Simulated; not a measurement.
# Ru4Ge6, r2SCAN: a self-consistent calculation at fixed positions

Program: an electronic-structure code (development build), plane waves with its own PAW datasets. The cell is a known structure type with other elements put in, then strained and with its atoms displaced. It was generated, and needn't be a real material.

## Input

Lengths are in Å, energies in eV and positions fractional. Keys for the starting density, mixing and convergence are left out.

```yaml
crystal:
  lattice:
    - [1.785214, 3.020422, -0.01844]
    - [-1.762746, 3.007451, 0.024957]
    - [-0.191393, 0.016594, 15.557023]
  atoms:
    - { symbol: Ru, position: [0.332347, 0.320702, 0.140006] }
    - { symbol: Ru, position: [0.669382, 0.660219, 0.63693] }
    - { symbol: Ru, position: [0.347361, 0.328305, 0.35971] }
    - { symbol: Ru, position: [0.670517, 0.669086, 0.863179] }
    - { symbol: Ge, position: [0.330283, 0.32405, 0.972152] }
    - { symbol: Ge, position: [0.660353, 0.668435, 0.4691] }
    - { symbol: Ge, position: [0.338749, 0.317783, 0.530683] }
    - { symbol: Ge, position: [0.672815, 0.676563, 0.025899] }
    - { symbol: Ge, position: [0.327471, 0.337154, 0.749894] }
    - { symbol: Ge, position: [0.662105, 0.644857, 0.249508] }
kpoints:
  mp_grid: { grid: [6, 6, 2], shift: [0.5, 0.0, 0.0] }
magnetization:
  spin_polarized: false
scf:
  occupations: { method: fermi_dirac }
  lower_state_search: "off"
hamiltonian:
  pseudopotentials: { kind: paw }
  xc: r2scan
basis:
  ecutwfc: 500
```

## Result

- Free energy: -49374.2304 eV per cell, -4937.4230 eV per atom (its zero depends on the PAW datasets)
- Energy extrapolated to zero smearing: -49374.0440 eV per cell
- Valence electrons: 148
- k-points at the start of the run: 36
- Spin: not polarised

Electrons near each atom are the smooth valence density's integral over a sphere (radii in Å: Ru 1.40, Ge 1.40). The spheres may overlap, only waves up to 11 Å⁻¹ are summed, and the values aren't ionic charges.

| Atom | Electrons |
|---|---|
| Ru 1 | 15.08 |
| Ru 2 | 15.13 |
| Ru 3 | 15.11 |
| Ru 4 | 15.12 |
| Ge 5 | 13.84 |
| Ge 6 | 13.68 |
| Ge 7 | 13.69 |
| Ge 8 | 13.83 |
| Ge 9 | 12.90 |
| Ge 10 | 12.97 |

Long-wave Fourier components of the smooth valence density, as the integral over the cell of the density times exp(-iG·r), in electrons:

| h k l | d, Å | Re | Im |
|---|---|---|---|
| 0 0 1 | 15.553 | 0.19 | -0.27 |
| 0 0 2 | 7.777 | 12.7 | 0.23 |
| 0 0 3 | 5.184 | 0.88 | 1.78 |
| 0 0 4 | 3.888 | 10.4 | 0.58 |
| 0 0 5 | 3.111 | 1.94 | 1.11 |
| 1 0 0 | 3.067 | -49.5 | 0.40 |
| 0 1 0 | 3.047 | -47.4 | -1.62 |
| 1 0 -1 | 3.021 | 4.28 | -1.53 |
| 1 1 0 | 3.014 | -49.2 | -1.18 |
| 0 1 1 | 3.003 | -3.23 | 0.71 |
| 1 0 1 | 2.998 | -1.10 | 1.27 |
| 0 1 -1 | 2.978 | 4.32 | 0.25 |
| 1 1 1 | 2.960 | -0.21 | -1.25 |
| 1 1 -1 | 2.958 | -4.40 | 1.82 |

This state isn't known to be the ground state.
